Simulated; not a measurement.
# P4Si2Mg2, r2SCAN: a self-consistent calculation at fixed positions

Program: an electronic-structure code (development build), plane waves with its own PAW datasets. The cell is strained, with displaced atoms. It was generated, and needn't be a real material.

## Input

Lengths are in Å, energies in eV and positions fractional. Keys for the starting density, mixing and convergence are left out.

```yaml
crystal:
  lattice:
    - [0.007448, 5.712308, -0.027529]
    - [5.72313, 0.007448, -0.023724]
    - [2.886196, 2.884139, -4.995122]
  atoms:
    - { symbol: P, position: [0.668004, 0.124032, 0.226878] }
    - { symbol: P, position: [0.889454, 0.920258, 0.735487] }
    - { symbol: P, position: [0.105899, 0.656488, 0.213098] }
    - { symbol: P, position: [0.359449, 0.34941, 0.746207] }
    - { symbol: Si, position: [0.986057, 0.007475, 0.011817] }
    - { symbol: Si, position: [0.749044, 0.241205, 0.495658] }
    - { symbol: Mg, position: [0.253638, 0.731995, 0.487725] }
    - { symbol: Mg, position: [0.487466, 0.492837, 0.995453] }
kpoints:
  mp_grid: { grid: [4, 4, 4], shift: [0.0, 0.0, 0.5] }
magnetization:
  spin_polarized: false
scf:
  occupations: { method: fermi_dirac }
  lower_state_search: "off"
hamiltonian:
  pseudopotentials: { kind: paw }
  xc: r2scan
basis:
  ecutwfc: 500
```

## Result

- Free energy: -8171.0245 eV per cell, -1021.3781 eV per atom (its zero depends on the PAW datasets)
- Energy extrapolated to zero smearing: -8171.0244 eV per cell
- Valence electrons: 48
- k-points at the start of the run: 32
- Spin: not polarised

Electrons near each atom are the smooth valence density's integral over a sphere (radii in Å: P 1.39, Si 1.40, Mg 1.40). The spheres may overlap, only waves up to 11 Å⁻¹ are summed, and the values aren't ionic charges.

| Atom | Electrons |
|---|---|
| P 1 | 4.90 |
| P 2 | 4.72 |
| P 3 | 4.79 |
| P 4 | 4.79 |
| Si 5 | 3.97 |
| Si 6 | 3.44 |
| Mg 7 | 9.17 |
| Mg 8 | 9.09 |

Long-wave Fourier components of the smooth valence density, as the integral over the cell of the density times exp(-iG·r), in electrons:

| h k l | d, Å | Re | Im |
|---|---|---|---|
| 0 1 1 | 4.977 | -3.36 | -6.19 |
| 1 0 1 | 4.973 | -4.79 | 4.45 |
| 0 0 1 | 4.969 | 0.95 | -0.50 |
| 0 1 0 | 4.942 | -5.28 | 4.85 |
| 1 0 0 | 4.932 | -4.73 | -6.12 |
| 1 1 1 | 4.048 | 0.22 | -0.24 |
| 1 -1 0 | 4.038 | 0.25 | 1.98 |
| 1 1 2 | 3.158 | 17.5 | -4.96 |
| 1 -1 1 | 3.135 | 15.4 | 7.89 |
| 1 -1 -1 | 3.132 | 15.9 | -9.33 |
| 1 1 0 | 3.119 | 17.5 | 9.43 |
| 1 0 2 | 2.878 | -5.69 | -7.91 |
| 0 1 2 | 2.877 | -8.34 | 5.29 |
| 0 2 1 | 2.861 | 8.94 | 3.06 |

This state isn't known to be the ground state.
